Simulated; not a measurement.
# SrAu5, PBE: a self-consistent calculation at fixed positions

Program: an electronic-structure code (development build), plane waves with its own PAW datasets. The cell matches entry 1510572 of the Crystallography Open Database, at 1.011 times its volume per atom.

## Input

Lengths are in Å, energies in eV and positions fractional. Keys for the starting density, mixing and convergence are left out.

```yaml
crystal:
  lattice:
    - [2.823798, 4.890956, 0.0]
    - [-2.823798, 4.890956, 0.0]
    - [0.0, 0.0, 4.632895]
  atoms:
    - { symbol: Sr, position: [0.0, 0.0, 0.0] }
    - { symbol: Au, position: [0.3333, 0.3334, 0.0] }
    - { symbol: Au, position: [0.6666, 0.6667, 0.0] }
    - { symbol: Au, position: [0.5, 0.5, 0.5] }
    - { symbol: Au, position: [0.5, 0.0, 0.5] }
    - { symbol: Au, position: [0.0, 0.5, 0.5] }
kpoints:
  mp_grid: { grid: [4, 4, 4], shift: [0.0, 0.0, 0.0] }
magnetization:
  spin_polarized: false
scf:
  occupations: { method: fermi_dirac }
  lower_state_search: "off"
hamiltonian:
  pseudopotentials: { kind: paw }
  xc: pbe
basis:
  ecutwfc: 420
```

## Result

- Free energy: -69293.5834 eV per cell, -11548.9306 eV per atom (its zero depends on the PAW datasets)
- Energy extrapolated to zero smearing: -69293.5387 eV per cell
- Valence electrons: 105
- k-points at the start of the run: 21
- Spin: not polarised

Electrons near each atom are the smooth valence density's integral over a sphere (radii in Å: Sr 1.40, Au 1.40). The spheres may overlap, only waves up to 11 Å⁻¹ are summed, and the values aren't ionic charges.

| Atom | Electrons |
|---|---|
| Sr 1 | 8.00 |
| Au 2 | 17.88 |
| Au 3 | 17.88 |
| Au 4 | 17.88 |
| Au 5 | 17.87 |
| Au 6 | 17.87 |

Long-wave Fourier components of the smooth valence density, as its integral over the cell times exp(-iG·r), in electrons:

| h k l | d, Å | Re | Im |
|---|---|---|---|
| 0 1 0 | 4.891 | -24.4 | 0.00 |
| 1 0 0 | 4.891 | -24.4 | 0.00 |
| 1 1 0 | 4.891 | -24.4 | 0.00 |
| 0 0 1 | 4.633 | -8.46 | 0.00 |
| 0 1 1 | 3.364 | 5.20 | 0.00 |
| 0 1 -1 | 3.364 | 5.20 | 0.00 |
| 1 0 1 | 3.364 | 5.20 | 0.00 |
| 1 0 -1 | 3.364 | 5.20 | 0.00 |
| 1 1 1 | 3.364 | 5.21 | 0.00 |
| 1 1 -1 | 3.364 | 5.21 | 0.00 |
| 1 -1 0 | 2.824 | 15.2 | 0.01 |
| 1 2 0 | 2.824 | 15.2 | -0.01 |
| 2 1 0 | 2.824 | 15.2 | 0.01 |
| 0 2 0 | 2.446 | 22.3 | 0.01 |

This state isn't known to be the ground state.
